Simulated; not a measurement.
# HfSb6Fe6, PBE: a self-consistent calculation at fixed positions

Program: an electronic-structure code (development build), plane waves with its own PAW datasets. The cell is a known structure type with other elements put in, then strained and with its atoms displaced. It was generated, and needn't be a real material.

## Input

Lengths are in Å, energies in eV and positions fractional. Keys for the starting density, mixing and convergence are left out.

```yaml
crystal:
  lattice:
    - [5.53768, -0.021568, 0.038874]
    - [-2.787518, 4.784888, 0.031671]
    - [0.062004, 0.094128, 8.874498]
  atoms:
    - { symbol: Hf, position: [0.934002, 0.982748, 0.987566] }
    - { symbol: Sb, position: [0.28493, 0.63508, 0.469027] }
    - { symbol: Sb, position: [0.663362, 0.293267, 0.501193] }
    - { symbol: Sb, position: [0.261408, 0.654604, 0.031976] }
    - { symbol: Sb, position: [0.673719, 0.33185, 0.021547] }
    - { symbol: Sb, position: [0.024321, 0.073255, 0.377998] }
    - { symbol: Sb, position: [0.084936, 0.002285, 0.626397] }
    - { symbol: Fe, position: [0.422458, 0.015452, 0.237332] }
    - { symbol: Fe, position: [0.500884, 0.552486, 0.248913] }
    - { symbol: Fe, position: [0.935392, 0.399933, 0.245824] }
    - { symbol: Fe, position: [0.980563, 0.553467, 0.760855] }
    - { symbol: Fe, position: [0.566582, 0.534094, 0.75654] }
    - { symbol: Fe, position: [0.488458, 0.0564, 0.720159] }
kpoints:
  mp_grid: { grid: [4, 4, 2], shift: [0.5, 0.0, 0.0] }
magnetization:
  spin_polarized: false
scf:
  occupations: { method: fermi_dirac, width: 0.0445 }
  lower_state_search: "off"
hamiltonian:
  pseudopotentials: { kind: paw }
  xc: pbe
basis:
  ecutwfc: 420
```

## Result

- Free energy: -81500.9569 eV per cell, -6269.3044 eV per atom (its zero depends on the PAW datasets)
- Energy extrapolated to zero smearing: -81500.8847 eV per cell
- Valence electrons: 212
- k-points at the start of the run: 16
- Spin: not polarised

Electrons near each atom are the smooth valence density's integral over a sphere (radii in Å: Hf 1.40, Sb 1.40, Fe 1.40). The spheres may overlap, only waves up to 11 Å⁻¹ are summed, and the values aren't ionic charges.

| Atom | Electrons |
|---|---|
| Hf 1 | 23.69 |
| Sb 2 | 13.29 |
| Sb 3 | 13.40 |
| Sb 4 | 13.33 |
| Sb 5 | 13.41 |
| Sb 6 | 13.58 |
| Sb 7 | 13.64 |
| Fe 8 | 15.86 |
| Fe 9 | 15.70 |
| Fe 10 | 16.20 |
| Fe 11 | 15.75 |
| Fe 12 | 15.58 |
| Fe 13 | 16.07 |

Long-wave Fourier components of the smooth valence density, as its integral over the cell times exp(-iG·r), in electrons:

| h k l | d, Å | Re | Im |
|---|---|---|---|
| 0 0 1 | 8.872 | 5.12 | -5.35 |
| 1 -1 0 | 4.806 | -12.1 | -12.3 |
| 0 1 0 | 4.773 | -3.70 | -8.41 |
| 1 0 0 | 4.773 | 0.46 | 3.64 |
| 0 0 2 | 4.436 | -15.8 | -5.22 |
| 1 0 1 | 4.244 | 0.84 | 16.5 |
| 0 1 1 | 4.242 | -7.75 | 11.8 |
| 1 -1 1 | 4.229 | 27.3 | 10.0 |
| 1 -1 -1 | 4.224 | -16.1 | -0.95 |
| 0 1 -1 | 4.167 | 9.80 | 5.90 |
| 1 0 -1 | 4.164 | 16.5 | 10.9 |
| 1 0 2 | 3.287 | 22.8 | 12.5 |
| 0 1 2 | 3.285 | 20.9 | -4.83 |
| 1 -1 2 | 3.262 | 0.21 | 27.4 |

This state isn't known to be the ground state.
